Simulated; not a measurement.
# Cl8SbI2, PBE: a self-consistent calculation at fixed positions

Program: an electronic-structure code (development build), plane waves with its own PAW datasets. The cell is a crystal's, with a point defect. It was generated, and needn't be a real material.

## Input

Lengths are in Å, energies in eV and positions fractional. Keys for the starting density, mixing and convergence are left out.

```yaml
crystal:
  lattice:
    - [6.658915, 0.006362, 0.0075]
    - [0.984559, 6.719687, 0.178974]
    - [0.921573, 0.272746, 7.779969]
  atoms:
    - { symbol: Cl, position: [0.523349, 0.241221, 0.917172] }
    - { symbol: Cl, position: [0.544857, 0.723885, 0.088705] }
    - { symbol: Cl, position: [0.828968, 0.238736, 0.5107] }
    - { symbol: Cl, position: [0.172072, 0.766023, 0.516996] }
    - { symbol: Cl, position: [0.730845, 0.727083, 0.420181] }
    - { symbol: Cl, position: [0.308777, 0.30441, 0.574982] }
    - { symbol: Sb, position: [0.950961, 0.500318, 0.504714] }
    - { symbol: I, position: [0.984436, 0.013612, 0.008984] }
    - { symbol: I, position: [0.61936, 0.292038, 0.180069] }
    - { symbol: Cl, position: [0.104213, 0.459431, 0.203196] }
    - { symbol: Cl, position: [0.925526, 0.510446, 0.802202] }
kpoints:
  mp_grid: { grid: [3, 3, 3], shift: [0.0, 0.5, 0.5] }
magnetization:
  spin_polarized: false
scf:
  occupations: { method: fermi_dirac }
  lower_state_search: "off"
hamiltonian:
  pseudopotentials: { kind: paw }
  xc: pbe
basis:
  ecutwfc: 420
```

## Result

- Free energy: -30146.2423 eV per cell, -2740.5675 eV per atom (its zero depends on the PAW datasets)
- Energy extrapolated to zero smearing: -30146.1076 eV per cell
- Valence electrons: 105
- k-points at the start of the run: 14
- Spin: not polarised

Electrons near each atom are the smooth valence density's integral over a sphere (radii in Å: Cl 1.28, Sb 1.40, I 1.40). The spheres may overlap, only waves up to 11 Å⁻¹ are summed, and the values aren't ionic charges.

| Atom | Electrons |
|---|---|
| Cl 1 | 6.16 |
| Cl 2 | 6.01 |
| Cl 3 | 6.44 |
| Cl 4 | 6.15 |
| Cl 5 | 6.40 |
| Cl 6 | 6.13 |
| Sb 7 | 13.71 |
| I 8 | 14.87 |
| I 9 | 14.87 |
| Cl 10 | 6.17 |
| Cl 11 | 6.23 |

Long-wave Fourier components of the smooth valence density, as its integral over the cell times exp(-iG·r), in electrons:

| h k l | d, Å | Re | Im |
|---|---|---|---|
| 0 0 1 | 7.769 | -0.45 | -13.7 |
| 0 1 0 | 6.708 | -16.5 | -16.3 |
| 1 0 0 | 6.548 | 17.6 | 17.1 |
| 1 0 1 | 5.300 | -2.79 | 12.8 |
| 0 1 1 | 5.239 | 18.6 | -5.21 |
| 1 1 0 | 5.047 | 4.33 | 5.60 |
| 0 1 -1 | 4.930 | 24.6 | -9.37 |
| 1 0 -1 | 4.758 | -18.6 | -5.19 |
| 1 1 1 | 4.509 | 26.4 | -4.23 |
| 1 -1 0 | 4.393 | -8.29 | -11.5 |
| 1 1 -1 | 4.001 | 20.0 | 12.9 |
| 0 0 2 | 3.885 | 25.7 | -12.7 |
| 1 -1 1 | 3.879 | 18.4 | 2.13 |
| 1 -1 -1 | 3.771 | 16.7 | 0.49 |

This state isn't known to be the ground state.
